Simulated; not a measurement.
# Ru8Lu8, a composed functional: a self-consistent calculation at fixed positions

Program: an electronic-structure code (development build), plane waves with its own PAW datasets. The cell is disordered. It was generated, and needn't be a real material.

## Input

Lengths are in Å, energies in eV and positions fractional. Keys for the starting density, mixing and convergence are left out.

```yaml
crystal:
  lattice:
    - [6.686992, 0.707984, -0.613449]
    - [0.347374, 6.617666, 0.953063]
    - [0.248828, 0.148975, 6.740265]
  atoms:
    - { symbol: Ru, position: [0.48906, 0.749245, 0.71687] }
    - { symbol: Ru, position: [0.975507, 0.993075, 0.567389] }
    - { symbol: Ru, position: [0.05305, 0.268567, 0.319977] }
    - { symbol: Ru, position: [0.592008, 0.153551, 0.018059] }
    - { symbol: Ru, position: [0.783251, 0.873156, 0.841825] }
    - { symbol: Ru, position: [0.579265, 0.752001, 0.109621] }
    - { symbol: Ru, position: [0.297241, 0.790443, 0.391618] }
    - { symbol: Ru, position: [0.970502, 0.579779, 0.071774] }
    - { symbol: Lu, position: [0.140379, 0.611395, 0.723236] }
    - { symbol: Lu, position: [0.900394, 0.296027, 0.843195] }
    - { symbol: Lu, position: [0.598726, 0.007194, 0.411413] }
    - { symbol: Lu, position: [0.820909, 0.579117, 0.435093] }
    - { symbol: Lu, position: [0.503664, 0.366384, 0.640416] }
    - { symbol: Lu, position: [0.264531, 0.003627, 0.911578] }
    - { symbol: Lu, position: [0.361801, 0.457353, 0.21876] }
    - { symbol: Lu, position: [0.947036, 0.9452, 0.183683] }
kpoints:
  mp_grid: { grid: [3, 3, 3], shift: [0.0, 0.0, 0.0] }
magnetization:
  spin_polarized: false
scf:
  occupations: { method: tetrahedron }
  lower_state_search: "off"
hamiltonian:
  pseudopotentials: { kind: paw }
  xc: { exchange: { pbe: 0.33, b88: 0.67 }, correlation: pbe }
basis:
  ecutwfc: 420
```

## Result

- Free energy: -165155.8952 eV per cell, -10322.2434 eV per atom (its zero depends on the PAW datasets)
- Valence electrons: 328
- k-points at the start of the run: 14
- Spin: not polarised

Electrons near each atom are the smooth valence density's integral over a sphere (radii in Å: Ru 1.40, Lu 1.40). The spheres may overlap, only waves up to 11 Å⁻¹ are summed, and the values aren't ionic charges.

| Atom | Electrons |
|---|---|
| Ru 1 | 15.56 |
| Ru 2 | 15.52 |
| Ru 3 | 15.36 |
| Ru 4 | 15.47 |
| Ru 5 | 15.65 |
| Ru 6 | 15.51 |
| Ru 7 | 15.40 |
| Ru 8 | 15.60 |
| Lu 9 | 23.40 |
| Lu 10 | 23.29 |
| Lu 11 | 23.35 |
| Lu 12 | 23.30 |
| Lu 13 | 23.25 |
| Lu 14 | 23.19 |
| Lu 15 | 23.25 |
| Lu 16 | 23.58 |

Long-wave Fourier components of the smooth valence density, as the integral over the cell of the density times exp(-iG·r), in electrons:

| h k l | d, Å | Re | Im |
|---|---|---|---|
| 1 0 0 | 6.664 | 7.89 | 11.6 |
| 0 0 1 | 6.633 | -0.16 | -0.37 |
| 0 1 0 | 6.524 | 7.80 | 21.1 |
| 0 1 1 | 5.122 | 23.8 | -14.7 |
| 1 1 0 | 5.066 | 3.88 | 16.4 |
| 1 0 -1 | 4.894 | 8.10 | -5.75 |
| 1 0 1 | 4.529 | 17.1 | -6.24 |
| 1 -1 0 | 4.342 | -6.35 | 14.0 |
| 0 1 -1 | 4.290 | 11.8 | -1.31 |
| 1 1 1 | 4.185 | 4.63 | 6.44 |
| 1 -1 -1 | 3.947 | -15.7 | 30.5 |
| 1 1 -1 | 3.884 | -17.2 | -22.6 |
| 1 -1 1 | 3.383 | 10.6 | -26.6 |
| 2 0 0 | 3.332 | 38.6 | 21.8 |

This state isn't known to be the ground state.
